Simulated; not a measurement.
# Li2Nb2O4, r2SCAN with spin-orbit coupling: a self-consistent calculation at fixed positions

Program: an electronic-structure code (development build), plane waves with its own PAW datasets. The cell is strained, with displaced atoms. It was generated, and needn't be a real material.

## Input

Lengths are in Å, energies in eV and positions fractional. Keys for the starting density, mixing and convergence are left out.

```yaml
crystal:
  lattice:
    - [1.488423, 2.539499, -0.038156]
    - [-1.424491, 2.502588, -0.042211]
    - [0.014521, -0.166141, 10.198453]
  atoms:
    - { symbol: Li, position: [0.966753, 0.046204, 0.003509] }
    - { symbol: Li, position: [0.952081, 0.031347, 0.490818] }
    - { symbol: Nb, position: [0.398804, 0.365783, 0.747495], spin: 1, spin_axis: [0.00142, -0.01629, 0.99987] }
    - { symbol: Nb, position: [0.661946, 0.580058, 0.256425], spin: 1, spin_axis: [0.00142, -0.01629, 0.99987] }
    - { symbol: O, position: [0.364849, 0.309388, 0.103694] }
    - { symbol: O, position: [0.551279, 0.745043, 0.628863] }
    - { symbol: O, position: [0.475455, 0.250315, 0.38051] }
    - { symbol: O, position: [0.67737, 0.669144, 0.891032] }
kpoints:
  mp_grid: { grid: [7, 7, 2], shift: [0.5, 0.5, 0.0] }
magnetization:
  noncollinear: true
  spin_orbit: true
scf:
  occupations: { method: gaussian, width: 0.0263 }
hamiltonian:
  pseudopotentials: { kind: paw_fr }
  xc: r2scan
basis:
  ecutwfc: 500
```

## Result

- Free energy: -11807.9260 eV per cell, -1475.9907 eV per atom (its zero depends on the PAW datasets)
- Energy extrapolated to zero smearing: -11807.9258 eV per cell
- Valence electrons: 56
- k-points at the start of the run: 98
- Spin: spinor wavefunctions
- Total spin moment of the cell: about (0.0, 0.0, 0.1) μB

Electrons near each atom are the smooth valence density's integral over a sphere (radii in Å: Li 1.40, Nb 1.40, O 0.95). The spheres may overlap, only waves up to 11 Å⁻¹ are summed, and the values aren't ionic charges. The spin moments are the program's own, under a smooth weight round each atom that overlaps its neighbours', so an atom can show some of a neighbour's spin and they needn't add up to the total.

| Atom | Electrons | Spin moment (x, y, z), μB |
|---|---|---|
| Li 1 | 4.13 | 0.00, 0.00, 0.00 |
| Li 2 | 4.17 | 0.00, 0.00, 0.00 |
| Nb 3 | 12.08 | 0.00, 0.00, 0.00 |
| Nb 4 | 11.94 | 0.00, 0.00, 0.05 |
| O 5 | 5.71 | 0.00, 0.00, 0.01 |
| O 6 | 5.91 | 0.00, 0.00, 0.00 |
| O 7 | 5.93 | 0.00, 0.00, 0.01 |
| O 8 | 5.74 | 0.00, 0.00, 0.00 |

Long-wave Fourier components of the smooth valence density, as its integral over the cell times exp(-iG·r), in electrons:

| h k l | d, Å | Re | Im |
|---|---|---|---|
| 0 0 1 | 10.194 | 0.28 | 0.18 |
| 0 0 2 | 5.097 | -12.6 | 0.74 |
| 0 0 3 | 3.398 | 3.97 | -1.33 |
| 1 0 0 | 2.550 | -16.0 | 3.53 |
| 0 0 4 | 2.549 | -0.26 | 0.14 |
| 1 1 0 | 2.519 | -1.39 | 0.43 |
| 0 1 0 | 2.494 | -8.22 | -2.46 |
| 1 0 -1 | 2.481 | -0.14 | 0.87 |
| 1 0 1 | 2.466 | 4.71 | -1.50 |
| 1 1 -1 | 2.465 | -0.94 | 0.49 |
| 0 1 -1 | 2.433 | 1.02 | -0.80 |
| 1 1 1 | 2.428 | -2.82 | -0.83 |
| 0 1 1 | 2.412 | -5.52 | 0.26 |
| 1 0 -2 | 2.292 | 12.7 | -1.14 |

This state isn't known to be the ground state.
